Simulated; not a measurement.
# YSe, HSE06: a self-consistent calculation at fixed positions

Program: an electronic-structure code (development build), plane waves with its own PAW datasets. The cell is a known structure type with other elements put in, at an estimated volume. It was generated, and needn't be a real material.

## Input

Lengths are in Å, energies in eV and positions fractional. Keys for the starting density, mixing and convergence are left out.

```yaml
crystal:
  lattice:
    - [0.0, 2.918007, 2.918007]
    - [2.918007, 0.0, 2.918007]
    - [2.918007, 2.918007, 0.0]
  atoms:
    - { symbol: "Y", position: [0.0, 0.0, 0.0] }
    - { symbol: Se, position: [0.5, 0.5, 0.5] }
kpoints:
  mp_grid: { grid: [3, 3, 3], shift: [0, 0, 0] }
magnetization:
  spin_polarized: false
scf:
  occupations: { method: fermi_dirac, width: 0.045 }
hamiltonian:
  pseudopotentials: { kind: paw }
  xc: hse06
basis:
  ecutwfc: 420
```

## Result

The hybrid ran on the mesh above. Its free energy and density were then corrected to a 5×5×5 mesh, by adding the change that a PBE run showed between the two meshes.

- Free energy: -9325.4636 eV per cell, -4662.7318 eV per atom (its zero depends on the PAW datasets)
- Valence electrons: 27
- k-points at the start of the run: 4
- Spin: not polarised

Electrons near each atom are the smooth valence density's integral over a sphere (radii in Å: Y 1.40, Se 1.40). The spheres may overlap, only waves up to 11 Å⁻¹ are summed, and the values aren't ionic charges.

| Atom | Electrons |
|---|---|
| Y 1 | 8.85 |
| Se 2 | 15.22 |

Long-wave Fourier components of the smooth valence density, as its integral over the cell times exp(-iG·r), in electrons:

| h k l | d, Å | Re | Im |
|---|---|---|---|
| 0 0 1 | 3.369 | -5.83 | 0.00 |
| 0 1 0 | 3.369 | -5.83 | 0.00 |
| 1 0 0 | 3.369 | -5.83 | 0.00 |
| 1 1 1 | 3.369 | -5.83 | 0.00 |
| 0 1 1 | 2.918 | 15.7 | 0.00 |
| 1 0 1 | 2.918 | 15.7 | 0.00 |
| 1 1 0 | 2.918 | 15.7 | 0.00 |
| 1 2 1 | 2.063 | 11.0 | 0.00 |
| 2 1 1 | 2.063 | 11.0 | 0.00 |
| 0 1 -1 | 2.063 | 11.0 | 0.00 |
| 1 0 -1 | 2.063 | 11.0 | 0.00 |
| 1 1 2 | 2.063 | 11.0 | 0.00 |
| 1 -1 0 | 2.063 | 11.0 | 0.00 |
| 0 1 2 | 1.760 | -4.61 | 0.00 |

This state isn't known to be the ground state.
